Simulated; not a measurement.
# AgTe2S2, PBE: a self-consistent calculation at fixed positions

Program: an electronic-structure code (development build), plane waves with its own PAW datasets. The cell is a known structure type with other elements put in, then strained and with its atoms displaced. It was generated, and needn't be a real material.

## Input

Lengths are in Å, energies in eV and positions fractional. Keys for the starting density, mixing and convergence are left out.

```yaml
crystal:
  lattice:
    - [-0.000986, 4.096564, -0.000632]
    - [4.096776, -0.000986, 0.000205]
    - [2.047533, 2.048909, -7.259099]
  atoms:
    - { symbol: Ag, position: [0.065569, 0.995175, 0.009068] }
    - { symbol: Te, position: [0.794894, 0.302905, 0.476979] }
    - { symbol: Te, position: [0.225077, 0.795855, 0.508022] }
    - { symbol: S, position: [0.387828, 0.373656, 0.286218] }
    - { symbol: S, position: [0.641806, 0.634466, 0.717074] }
kpoints:
  mp_grid: { grid: [5, 5, 3], shift: [0.5, 0.5, 0.5] }
magnetization:
  spin_polarized: false
scf:
  occupations: { method: fermi_dirac }
  lower_state_search: "off"
hamiltonian:
  pseudopotentials: { kind: paw }
  xc: pbe
basis:
  ecutwfc: 420
```

## Result

- Free energy: -23347.7140 eV per cell, -4669.5428 eV per atom (its zero depends on the PAW datasets)
- Energy extrapolated to zero smearing: -23347.6656 eV per cell
- Valence electrons: 63
- k-points at the start of the run: 38
- Spin: not polarised

Electrons near each atom are the smooth valence density's integral over a sphere (radii in Å: Ag 1.40, Te 1.40, S 1.32). The spheres may overlap, only waves up to 11 Å⁻¹ are summed, and the values aren't ionic charges.

| Atom | Electrons |
|---|---|
| Ag 1 | 17.72 |
| Te 2 | 14.33 |
| Te 3 | 14.32 |
| S 4 | 5.48 |
| S 5 | 5.37 |

Long-wave Fourier components of the smooth valence density, as its integral over the cell times exp(-iG·r), in electrons:

| h k l | d, Å | Re | Im |
|---|---|---|---|
| 0 0 1 | 7.259 | -13.1 | -2.30 |
| 1 0 1 | 3.943 | 6.28 | -6.23 |
| 0 1 0 | 3.943 | 9.25 | 0.74 |
| 0 1 1 | 3.943 | 8.92 | 0.19 |
| 1 0 0 | 3.942 | 13.3 | -5.74 |
| 0 0 2 | 3.629 | 29.0 | 0.50 |
| 1 0 2 | 3.127 | 17.0 | -7.11 |
| 0 1 -1 | 3.127 | 19.9 | 0.22 |
| 0 1 2 | 3.127 | 21.4 | -2.08 |
| 1 0 -1 | 3.126 | 10.9 | -4.22 |
| 1 -1 0 | 2.897 | -1.13 | -10.0 |
| 1 1 1 | 2.896 | -0.96 | -0.12 |
| 1 -1 1 | 2.691 | 25.2 | -0.61 |
| 1 -1 -1 | 2.691 | 25.7 | -1.09 |

This state isn't known to be the ground state.
